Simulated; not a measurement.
# F6Cu4, r2SCAN: a self-consistent calculation at fixed positions

Program: an electronic-structure code (development build), plane waves with its own PAW datasets. The cell is a known structure type with other elements put in, at an estimated volume. It was generated, and needn't be a real material.

## Input

Lengths are in Å, energies in eV and positions fractional. Keys for the starting density, mixing and convergence are left out.

```yaml
crystal:
  lattice:
    - [3.42624986, 2.58919111, 2.84897522]
    - [3.42624986, -2.58919111, 2.84897522]
    - [4.10185078, 2.58919111, -2.84897522]
  atoms:
    - { symbol: F, position: [0.49, 0.562, 0.762] }
    - { symbol: F, position: [0.2, 0.248, 0.738] }
    - { symbol: F, position: [0.51, 0.438, 0.238] }
    - { symbol: F, position: [0.8, 0.752, 0.262] }
    - { symbol: Cu, position: [0.3073, 0.3359, 0.0466] }
    - { symbol: Cu, position: [0.7107, 0.1461, 0.4534] }
    - { symbol: Cu, position: [0.6927, 0.6641, 0.9534] }
    - { symbol: Cu, position: [0.2893, 0.8539, 0.5466] }
    - { symbol: F, position: [0.183, 0.067, 0.25] }
    - { symbol: F, position: [0.817, 0.933, 0.75] }
kpoints:
  mp_grid: { grid: [5, 4, 4], shift: [0.0, 0.5, 0.5] }
magnetization:
  spin_polarized: false
scf:
  occupations: { method: fermi_dirac, width: 0.0946 }
  lower_state_search: "off"
hamiltonian:
  pseudopotentials: { kind: paw }
  xc: r2scan
basis:
  ecutwfc: 500
```

## Result

- Free energy: -31380.8303 eV per cell, -3138.0830 eV per atom (its zero depends on the PAW datasets)
- Energy extrapolated to zero smearing: -31380.6573 eV per cell
- Valence electrons: 118
- k-points at the start of the run: 40
- Spin: not polarised

Electrons near each atom are the smooth valence density's integral over a sphere (radii in Å: F 0.96, Cu 1.40). The spheres may overlap, only waves up to 11 Å⁻¹ are summed, and the values aren't ionic charges.

| Atom | Electrons |
|---|---|
| F 1 | 6.75 |
| F 2 | 6.75 |
| F 3 | 6.75 |
| F 4 | 6.75 |
| Cu 5 | 18.54 |
| Cu 6 | 18.54 |
| Cu 7 | 18.54 |
| Cu 8 | 18.54 |
| F 9 | 6.77 |
| F 10 | 6.77 |

Long-wave Fourier components of the smooth valence density, as its integral over the cell times exp(-iG·r), in electrons:

| h k l | d, Å | Re | Im |
|---|---|---|---|
| 0 1 0 | 4.257 | 3.04 | 0.00 |
| 1 0 1 | 4.257 | -3.04 | 0.00 |
| 0 1 -1 | 3.832 | -22.3 | 0.00 |
| 1 0 0 | 3.832 | -22.3 | 0.00 |
| 1 1 1 | 3.738 | -25.8 | 0.00 |
| 1 1 -1 | 2.849 | -41.3 | 0.00 |
| 0 1 1 | 2.788 | -42.1 | 0.00 |
| 1 0 2 | 2.788 | -42.1 | 0.00 |
| 1 -1 1 | 2.589 | 39.8 | 0.00 |
| 1 2 0 | 2.576 | 39.0 | 0.00 |
| 2 1 1 | 2.576 | 39.0 | 0.00 |
| 0 1 -2 | 2.445 | 4.88 | 0.00 |
| 1 0 -1 | 2.445 | -4.88 | 0.00 |
| 0 0 2 | 2.407 | 15.2 | 0.00 |

This state isn't known to be the ground state.
